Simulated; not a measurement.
# O2Se4Cr4, r2SCAN: a self-consistent calculation at fixed positions

Program: an electronic-structure code (development build), plane waves with its own PAW datasets. The cell is a known structure type with other elements put in, at an estimated volume. It was generated, and needn't be a real material.

## Input

Lengths are in Å, energies in eV and positions fractional. Keys for the starting density, mixing and convergence are left out.

```yaml
crystal:
  lattice:
    - [5.02066568, 3.10787438, 0.0]
    - [5.02066568, -3.10787438, 0.0]
    - [0.0, 0.0, -5.48847968]
  atoms:
    - { symbol: O, position: [0.2127, 0.7873, 0.77] }
    - { symbol: O, position: [0.7873, 0.2127, 0.27] }
    - { symbol: Se, position: [0.3279, 0.0257, 0.7185] }
    - { symbol: Se, position: [0.6721, 0.9743, 0.2185] }
    - { symbol: Se, position: [0.9743, 0.6721, 0.7185] }
    - { symbol: Se, position: [0.0257, 0.3279, 0.2185] }
    - { symbol: Cr, position: [0.3419, 0.0961, 0.3733] }
    - { symbol: Cr, position: [0.6581, 0.9039, 0.8733] }
    - { symbol: Cr, position: [0.9039, 0.6581, 0.3733] }
    - { symbol: Cr, position: [0.0961, 0.3419, 0.8733] }
kpoints:
  mp_grid: { grid: [4, 4, 4], shift: [0.5, 0.5, 0.5] }
magnetization:
  spin_polarized: false
scf:
  occupations: { method: fermi_dirac }
  lower_state_search: "off"
hamiltonian:
  pseudopotentials: { kind: paw }
  xc: r2scan
basis:
  ecutwfc: 500
```

## Result

- Free energy: -36552.5328 eV per cell, -3655.2533 eV per atom (its zero depends on the PAW datasets)
- Energy extrapolated to zero smearing: -36552.3269 eV per cell
- Valence electrons: 132
- k-points at the start of the run: 12
- Spin: not polarised

Electrons near each atom are the smooth valence density's integral over a sphere (radii in Å: O 0.95, Se 1.40, Cr 1.40). The spheres may overlap, only waves up to 11 Å⁻¹ are summed, and the values aren't ionic charges.

| Atom | Electrons |
|---|---|
| O 1 | 5.74 |
| O 2 | 5.74 |
| Se 3 | 17.15 |
| Se 4 | 17.15 |
| Se 5 | 17.15 |
| Se 6 | 17.15 |
| Cr 7 | 15.28 |
| Cr 8 | 15.28 |
| Cr 9 | 15.28 |
| Cr 10 | 15.28 |

Long-wave Fourier components of the smooth valence density, as its integral over the cell times exp(-iG·r), in electrons:

| h k l | d, Å | Re | Im |
|---|---|---|---|
| 0 1 0 | 5.285 | 23.4 | 0.00 |
| 1 0 0 | 5.285 | 23.4 | 0.00 |
| 1 1 0 | 5.021 | -66.6 | 0.00 |
| 0 1 1 | 3.807 | -23.0 | -6.27 |
| 0 1 -1 | 3.807 | 23.0 | -6.27 |
| 1 0 1 | 3.807 | 23.0 | 6.27 |
| 1 0 -1 | 3.807 | -23.0 | 6.27 |
| 1 -1 0 | 3.108 | -21.0 | 0.00 |
| 1 2 0 | 2.947 | -37.7 | 0.00 |
| 2 1 0 | 2.947 | -37.7 | 0.00 |
| 0 0 2 | 2.744 | -46.2 | 21.7 |
| 1 -1 1 | 2.704 | 16.2 | 31.7 |
| 1 -1 -1 | 2.704 | -16.2 | 31.7 |
| 0 2 0 | 2.643 | -0.12 | 0.00 |

This state isn't known to be the ground state.
